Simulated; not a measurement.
# NaH4As3, a composed functional: a self-consistent calculation at fixed positions

Program: an electronic-structure code (development build), plane waves with its own PAW datasets. The cell is a known structure type with other elements put in, at an estimated volume. It was generated, and needn't be a real material.

## Input

Lengths are in Å, energies in eV and positions fractional. Keys for the starting density, mixing and convergence are left out.

```yaml
crystal:
  lattice:
    - [1.864165, 3.228823, 0.0]
    - [-1.864165, 3.228823, 0.0]
    - [0.0, -2.152549, 9.396572]
  atoms:
    - { symbol: Na, position: [0.5, 0.5, 0.5] }
    - { symbol: H, position: [0.09568, 0.09568, 0.28704] }
    - { symbol: H, position: [0.90432, 0.90432, 0.71296] }
    - { symbol: H, position: [0.29908, 0.29908, 0.89724] }
    - { symbol: H, position: [0.70092, 0.70092, 0.10276] }
    - { symbol: As, position: [0.22053, 0.22053, 0.66159] }
    - { symbol: As, position: [0.77947, 0.77947, 0.33841] }
    - { symbol: As, position: [0.0, 0.0, 0.0] }
kpoints:
  mp_grid: { grid: [4, 4, 1], shift: [0, 0, 0] }
magnetization:
  spin_polarized: false
scf:
  occupations: { method: fermi_dirac }
hamiltonian:
  pseudopotentials: { kind: paw }
  xc: { exchange: pbe, correlation: pbe, exx: { coeff: 0.186 } }
basis:
  ecutwfc: 420
```

## Result

The hybrid ran on the mesh above. Its free energy and density were then corrected to a 6×6×2 mesh, by adding the change that a PBE run showed between the two meshes.

- Free energy: -16112.8890 eV per cell, -2014.1111 eV per atom (its zero depends on the PAW datasets)
- Valence electrons: 58
- k-points at the start of the run: 7
- Spin: not polarised

Electrons near each atom are the smooth valence density's integral over a sphere (radii in Å: Na 1.40, H 0.66, As 1.40). The spheres may overlap, only waves up to 11 Å⁻¹ are summed, and the values aren't ionic charges.

| Atom | Electrons |
|---|---|
| Na 1 | 8.71 |
| H 2 | 0.50 |
| H 3 | 0.50 |
| H 4 | 0.49 |
| H 5 | 0.49 |
| As 6 | 13.78 |
| As 7 | 13.78 |
| As 8 | 13.45 |

Long-wave Fourier components of the smooth valence density, as its integral over the cell times exp(-iG·r), in electrons:

| h k l | d, Å | Re | Im |
|---|---|---|---|
| 0 0 1 | 9.397 | -8.34 | 0.00 |
| 0 0 2 | 4.698 | 8.00 | 0.00 |
| 0 1 0 | 3.208 | 8.02 | 0.00 |
| 1 1 -1 | 3.208 | 8.02 | 0.00 |
| 1 0 0 | 3.208 | 8.02 | 0.00 |
| 0 1 -1 | 3.147 | -2.81 | 0.00 |
| 1 1 0 | 3.147 | -2.82 | 0.00 |
| 1 0 -1 | 3.147 | -2.81 | 0.00 |
| 0 0 3 | 3.132 | 24.1 | 0.00 |
| 0 1 1 | 2.935 | 30.3 | 0.00 |
| 1 1 -2 | 2.935 | 30.3 | 0.00 |
| 1 0 1 | 2.935 | 30.3 | 0.00 |
| 0 1 -2 | 2.802 | 16.0 | 0.00 |
| 1 0 -2 | 2.802 | 16.0 | 0.00 |

This state isn't known to be the ground state.
